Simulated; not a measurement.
# Y2Cl2Mo2O8, r2SCAN: a self-consistent calculation at fixed positions

Program: an electronic-structure code (development build), plane waves with its own PAW datasets. The cell is a slab in vacuum. It was generated, and needn't be a real material.

## Input

Lengths are in Å, energies in eV and positions fractional. Keys for the starting density, mixing and convergence are left out.

```yaml
crystal:
  lattice:
    - [6.252086, 0.0, 0.0]
    - [1.679769, -6.657862, 0.0]
    - [0.0, 0.0, 22.19710801]
  atoms:
    - { symbol: "Y", position: [0.237858, 0.897799, 0.38293277] }
    - { symbol: "Y", position: [0.959517, 0.203362, 0.52925395] }
    - { symbol: Cl, position: [0.256177, 0.363223, 0.58683564] }
    - { symbol: Cl, position: [0.225748, 0.887129, 0.58483531] }
    - { symbol: Mo, position: [0.422444, 0.297909, 0.41948693] }
    - { symbol: Mo, position: [0.773338, 0.801775, 0.49302459] }
    - { symbol: O, position: [0.333628, 0.551315, 0.40360574] }
    - { symbol: O, position: [0.861343, 0.554835, 0.50911161] }
    - { symbol: O, position: [0.530472, 0.845478, 0.44617133] }
    - { symbol: O, position: [0.644918, 0.255961, 0.4657967] }
    - { symbol: O, position: [0.722714, 0.960518, 0.5571403] }
    - { symbol: O, position: [0.214943, 0.200119, 0.45446046] }
    - { symbol: O, position: [0.763683, 0.292136, 0.61706723] }
    - { symbol: O, position: [0.992002, 0.907285, 0.45548876] }
kpoints:
  mp_grid: { grid: [3, 3, 1], shift: [0.5, 0.0, 0.0] }
magnetization:
  spin_polarized: false
scf:
  occupations: { method: fermi_dirac }
  lower_state_search: "off"
hamiltonian:
  pseudopotentials: { kind: paw }
  xc: r2scan
efield:
  axis: 3
  dipole_correction: true
basis:
  ecutwfc: 500
```

## Result

- Free energy: -24373.0981 eV per cell, -1740.9356 eV per atom (its zero depends on the PAW datasets)
- Energy extrapolated to zero smearing: -24372.9539 eV per cell
- Valence electrons: 112
- k-points at the start of the run: 5
- Spin: not polarised

Electrons near each atom are the smooth valence density's integral over a sphere (radii in Å: Y 1.40, Cl 1.28, Mo 1.40, O 0.95). The spheres may overlap, only waves up to 11 Å⁻¹ are summed, and the values aren't ionic charges.

| Atom | Electrons |
|---|---|
| Y 1 | 8.72 |
| Y 2 | 8.81 |
| Cl 3 | 6.04 |
| Cl 4 | 6.10 |
| Mo 5 | 14.12 |
| Mo 6 | 14.23 |
| O 7 | 5.79 |
| O 8 | 5.82 |
| O 9 | 5.76 |
| O 10 | 5.81 |
| O 11 | 5.64 |
| O 12 | 5.77 |
| O 13 | 5.25 |
| O 14 | 5.74 |

Long-wave Fourier components of the smooth valence density, as its integral over the cell times exp(-iG·r), in electrons:

| h k l | d, Å | Re | Im |
|---|---|---|---|
| 0 0 1 | 22.197 | -100 | -8.65 |
| 0 0 2 | 11.099 | 69.8 | 14.3 |
| 0 0 3 | 7.399 | -33.5 | -16.0 |
| 0 1 0 | 6.658 | 13.4 | -7.87 |
| 0 1 1 | 6.377 | -8.34 | 4.85 |
| 0 1 -1 | 6.377 | -16.3 | 7.80 |
| 1 0 0 | 6.062 | -1.02 | -1.38 |
| 1 0 1 | 5.848 | -11.5 | 6.69 |
| 1 0 -1 | 5.848 | 10.4 | -11.1 |
| 0 1 2 | 5.709 | 4.52 | -0.80 |
| 0 1 -2 | 5.709 | 15.0 | -3.90 |
| 0 0 4 | 5.549 | 3.83 | 14.4 |
| 1 0 2 | 5.320 | 21.0 | -3.92 |
| 1 0 -2 | 5.320 | -11.9 | 26.4 |

This state isn't known to be the ground state.
